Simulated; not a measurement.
# In2Si2O7, r2SCAN: a self-consistent calculation at fixed positions

Program: an electronic-structure code (development build), plane waves with its own PAW datasets. The cell is strained, with displaced atoms. It was generated, and needn't be a real material.

## Input

Lengths are in Å, energies in eV and positions fractional. Keys for the starting density, mixing and convergence are left out.

```yaml
crystal:
  lattice:
    - [3.310285, 4.425628, -0.026994]
    - [3.368044, -4.470108, -0.065318]
    - [1.126276, -0.027509, -4.619952]
  atoms:
    - { symbol: In, position: [0.305935, 0.692403, 0.009439] }
    - { symbol: In, position: [0.697563, 0.317834, 0.994659] }
    - { symbol: Si, position: [0.22753, 0.22192, 0.596586] }
    - { symbol: Si, position: [0.802586, 0.789226, 0.415473] }
    - { symbol: O, position: [0.995609, 0.003844, 0.478793] }
    - { symbol: O, position: [0.382723, 0.381543, 0.281415] }
    - { symbol: O, position: [0.608406, 0.609621, 0.702894] }
    - { symbol: O, position: [0.390497, 0.094172, 0.787928] }
    - { symbol: O, position: [0.922675, 0.604384, 0.214653] }
    - { symbol: O, position: [0.604316, 0.927197, 0.22164] }
    - { symbol: O, position: [0.076649, 0.392798, 0.776957] }
kpoints:
  mp_grid: { grid: [4, 4, 4], shift: [0.0, 0.0, 0.0] }
magnetization:
  spin_polarized: false
scf:
  occupations: { method: fermi_dirac, width: 0.0148 }
  lower_state_search: "off"
hamiltonian:
  pseudopotentials: { kind: paw }
  xc: r2scan
basis:
  ecutwfc: 500
```

## Result

- Free energy: -16490.1205 eV per cell, -1499.1019 eV per atom (its zero depends on the PAW datasets)
- Energy extrapolated to zero smearing: -16490.1205 eV per cell
- Valence electrons: 76
- k-points at the start of the run: 36
- Spin: not polarised

Electrons near each atom are the smooth valence density's integral over a sphere (radii in Å: In 1.40, Si 1.40, O 0.95). The spheres may overlap, only waves up to 11 Å⁻¹ are summed, and the values aren't ionic charges.

| Atom | Electrons |
|---|---|
| In 1 | 11.39 |
| In 2 | 11.47 |
| Si 3 | 6.81 |
| Si 4 | 7.23 |
| O 5 | 6.07 |
| O 6 | 5.91 |
| O 7 | 5.89 |
| O 8 | 5.88 |
| O 9 | 5.82 |
| O 10 | 5.76 |
| O 11 | 5.83 |

Long-wave Fourier components of the smooth valence density, as its integral over the cell times exp(-iG·r), in electrons:

| h k l | d, Å | Re | Im |
|---|---|---|---|
| 0 1 0 | 5.257 | -8.94 | -0.89 |
| 1 0 0 | 5.204 | -7.61 | -0.20 |
| 0 0 1 | 4.604 | 12.4 | -1.03 |
| 1 -1 0 | 4.447 | -2.56 | -0.51 |
| 0 1 1 | 3.888 | -3.27 | -1.28 |
| 1 0 1 | 3.843 | -4.32 | -1.04 |
| 1 1 0 | 3.233 | 1.15 | 0.07 |
| 1 -1 -1 | 3.212 | -22.4 | -1.18 |
| 1 -1 1 | 3.185 | -21.2 | -0.68 |
| 1 0 -1 | 3.154 | -12.7 | 0.12 |
| 0 1 -1 | 3.153 | -14.9 | 0.91 |
| 1 1 1 | 3.026 | 20.0 | -0.94 |
| 1 -2 0 | 2.706 | 9.75 | 1.33 |
| 2 -1 0 | 2.684 | 8.12 | 0.03 |

This state isn't known to be the ground state.
